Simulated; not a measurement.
# CsF6Hg, PBE: a self-consistent calculation at fixed positions

Program: an electronic-structure code (development build), plane waves with its own PAW datasets. The cell is a known structure type with other elements put in, at an estimated volume. It was generated, and needn't be a real material.

## Input

Lengths are in Å, energies in eV and positions fractional. Keys for the starting density, mixing and convergence are left out.

```yaml
crystal:
  lattice:
    - [3.941046, 2.27536, 2.741338]
    - [-3.941046, 2.27536, 2.741338]
    - [0.0, -4.55073, 2.741338]
  atoms:
    - { symbol: Cs, position: [0.5, 0.5, 0.5] }
    - { symbol: F, position: [0.716, 0.789, 0.103] }
    - { symbol: F, position: [0.103, 0.716, 0.789] }
    - { symbol: F, position: [0.789, 0.103, 0.716] }
    - { symbol: F, position: [0.284, 0.211, 0.897] }
    - { symbol: F, position: [0.897, 0.284, 0.211] }
    - { symbol: F, position: [0.211, 0.897, 0.284] }
    - { symbol: Hg, position: [0.0, 0.0, 0.0] }
kpoints:
  mp_grid: { grid: [4, 4, 4], shift: [0.0, 0.0, 0.0] }
magnetization:
  spin_polarized: false
scf:
  occupations: { method: fermi_dirac }
  lower_state_search: "off"
hamiltonian:
  pseudopotentials: { kind: paw }
  xc: pbe
basis:
  ecutwfc: 420
```

## Result

- Free energy: -24327.8461 eV per cell, -3040.9808 eV per atom (its zero depends on the PAW datasets)
- Energy extrapolated to zero smearing: -24327.7390 eV per cell
- Valence electrons: 71
- k-points at the start of the run: 14
- Spin: not polarised

Electrons near each atom are the smooth valence density's integral over a sphere (radii in Å: Cs 1.40, F 0.96, Hg 1.40). The spheres may overlap, only waves up to 11 Å⁻¹ are summed, and the values aren't ionic charges.

| Atom | Electrons |
|---|---|
| Cs 1 | 6.68 |
| F 2 | 6.65 |
| F 3 | 6.65 |
| F 4 | 6.65 |
| F 5 | 6.65 |
| F 6 | 6.65 |
| F 7 | 6.65 |
| Hg 8 | 19.40 |

Long-wave Fourier components of the smooth valence density, as its integral over the cell times exp(-iG·r), in electrons:

| h k l | d, Å | Re | Im |
|---|---|---|---|
| 0 1 0 | 5.253 | 21.2 | 0.00 |
| 0 0 1 | 5.253 | 21.2 | 0.00 |
| 1 0 0 | 5.253 | 21.2 | 0.00 |
| 1 -1 0 | 3.941 | 16.0 | 0.00 |
| 0 1 -1 | 3.941 | 16.0 | 0.00 |
| 1 0 -1 | 3.941 | 16.0 | 0.00 |
| 0 1 1 | 3.522 | 19.9 | 0.00 |
| 1 0 1 | 3.522 | 19.9 | 0.00 |
| 1 1 0 | 3.522 | 19.9 | 0.00 |
| 1 -1 1 | 3.152 | 16.1 | 0.00 |
| 1 -1 -1 | 3.152 | 16.1 | 0.00 |
| 1 1 -1 | 3.152 | 16.1 | 0.00 |
| 1 1 1 | 2.741 | -15.2 | 0.00 |
| 0 2 0 | 2.626 | -2.21 | 0.00 |

This state isn't known to be the ground state.
